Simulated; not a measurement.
# Si4Au4Li8Y6O6Cl6, r2SCAN: a self-consistent calculation at fixed positions

Program: an electronic-structure code (development build), plane waves with its own PAW datasets. The cell is a stack of two films. It was generated, and needn't be a real material.

## Input

Lengths are in Å, energies in eV and positions fractional. Keys for the starting density, mixing and convergence are left out.

```yaml
crystal:
  lattice:
    - [6.50378, 0.012519, 0.176518]
    - [-0.008102, -4.14175, 0.068405]
    - [0.577334, -0.345725, 20.516155]
  atoms:
    - { symbol: Si, position: [0.660714, 0.959157, 0.041216] }
    - { symbol: Si, position: [0.148496, 0.461062, 0.166726] }
    - { symbol: Si, position: [0.67253, 0.964806, 0.267655] }
    - { symbol: Si, position: [0.171559, 0.44413, 0.366279] }
    - { symbol: Au, position: [0.368431, 0.485966, 0.05882] }
    - { symbol: Au, position: [0.892184, 0.941264, 0.158328] }
    - { symbol: Au, position: [0.386598, 0.441967, 0.262903] }
    - { symbol: Au, position: [0.885986, 0.966801, 0.376284] }
    - { symbol: Li, position: [0.103963, 0.952874, 0.064429] }
    - { symbol: Li, position: [0.621069, 0.455183, 0.16154] }
    - { symbol: Li, position: [0.125888, 0.957544, 0.258207] }
    - { symbol: Li, position: [0.629269, 0.476955, 0.354478] }
    - { symbol: Li, position: [0.861347, 0.487854, 0.045255] }
    - { symbol: Li, position: [0.385786, 0.962166, 0.163724] }
    - { symbol: Li, position: [0.848334, 0.395263, 0.261954] }
    - { symbol: Li, position: [0.370745, 0.927485, 0.358924] }
    - { symbol: "Y", position: [0.610387, 0.239712, 0.581281] }
    - { symbol: "Y", position: [0.555113, 0.162753, 0.772321] }
    - { symbol: "Y", position: [0.590935, 0.251006, 0.943222] }
    - { symbol: "Y", position: [0.981101, 0.749781, 0.488675] }
    - { symbol: "Y", position: [0.934396, 0.760801, 0.687306] }
    - { symbol: "Y", position: [0.934388, 0.738125, 0.85942] }
    - { symbol: O, position: [0.790979, 0.220472, 0.489435] }
    - { symbol: O, position: [0.774292, 0.259592, 0.676048] }
    - { symbol: O, position: [0.766229, 0.231312, 0.851179] }
    - { symbol: O, position: [0.785661, 0.769287, 0.585366] }
    - { symbol: O, position: [0.791793, 0.75553, 0.774842] }
    - { symbol: O, position: [0.778913, 0.780982, 0.956148] }
    - { symbol: Cl, position: [0.131016, 0.210229, 0.588977] }
    - { symbol: Cl, position: [0.12002, 0.270162, 0.7731] }
    - { symbol: Cl, position: [0.167313, 0.290732, 0.94823] }
    - { symbol: Cl, position: [0.449389, 0.760634, 0.4858] }
    - { symbol: Cl, position: [0.413964, 0.782743, 0.664591] }
    - { symbol: Cl, position: [0.428483, 0.746168, 0.870913] }
kpoints:
  mp_grid: { grid: [3, 4, 1], shift: [0.0, 0.0, 0.5] }
magnetization:
  spin_polarized: false
scf:
  occupations: { method: fermi_dirac }
  lower_state_search: "off"
hamiltonian:
  pseudopotentials: { kind: paw }
  xc: r2scan
basis:
  ecutwfc: 500
```

## Result

- Free energy: -89962.5895 eV per cell, -2645.9585 eV per atom (its zero depends on the PAW datasets)
- Energy extrapolated to zero smearing: -89962.5064 eV per cell
- Valence electrons: 260
- k-points at the start of the run: 7
- Spin: not polarised

Electrons near each atom are the smooth valence density's integral over a sphere (radii in Å: Si 1.40, Au 1.40, Li 1.40, Y 1.40, O 0.95, Cl 1.28). The spheres may overlap, only waves up to 11 Å⁻¹ are summed, and the values aren't ionic charges.

| Atom | Electrons |
|---|---|
| Si 1 | 3.51 |
| Si 2 | 3.33 |
| Si 3 | 3.33 |
| Si 4 | 3.23 |
| Au 5 | 17.96 |
| Au 6 | 17.99 |
| Au 7 | 18.05 |
| Au 8 | 17.94 |
| Li 9 | 3.01 |
| Li 10 | 2.92 |
| Li 11 | 2.96 |
| Li 12 | 2.88 |
| Li 13 | 2.88 |
| Li 14 | 2.83 |
| Li 15 | 3.13 |
| Li 16 | 2.92 |
| Y 17 | 8.88 |
| Y 18 | 8.82 |
| Y 19 | 9.19 |
| Y 20 | 8.85 |
| Y 21 | 9.06 |
| Y 22 | 9.07 |
| O 23 | 5.66 |
| O 24 | 5.73 |
| O 25 | 5.80 |
| O 26 | 5.73 |
| O 27 | 5.89 |
| O 28 | 5.73 |
| Cl 29 | 6.28 |
| Cl 30 | 6.31 |
| Cl 31 | 6.29 |
| Cl 32 | 6.23 |
| Cl 33 | 6.29 |
| Cl 34 | 6.36 |

Long-wave Fourier components of the smooth valence density, as its integral over the cell times exp(-iG·r), in electrons:

| h k l | d, Å | Re | Im |
|---|---|---|---|
| 0 0 1 | 20.484 | 6.66 | -2.67 |
| 0 0 2 | 10.242 | -7.42 | -2.54 |
| 0 0 3 | 6.828 | -2.54 | 3.91 |
| 1 0 0 | 6.496 | 5.89 | 33.4 |
| 1 0 1 | 6.293 | -34.9 | -13.4 |
| 1 0 -1 | 6.096 | 4.22 | -12.9 |
| 1 0 2 | 5.628 | -9.68 | 4.65 |
| 1 0 -2 | 5.353 | 5.75 | -3.37 |
| 0 0 4 | 5.121 | -4.70 | -5.85 |
| 1 0 3 | 4.842 | -13.2 | -28.3 |
| 1 0 -3 | 4.582 | -15.5 | 5.17 |
| 0 1 0 | 4.140 | 7.67 | 2.82 |
| 1 0 4 | 4.135 | -39.5 | 2.88 |
| 0 0 5 | 4.097 | -1.06 | 0.94 |

This state isn't known to be the ground state.
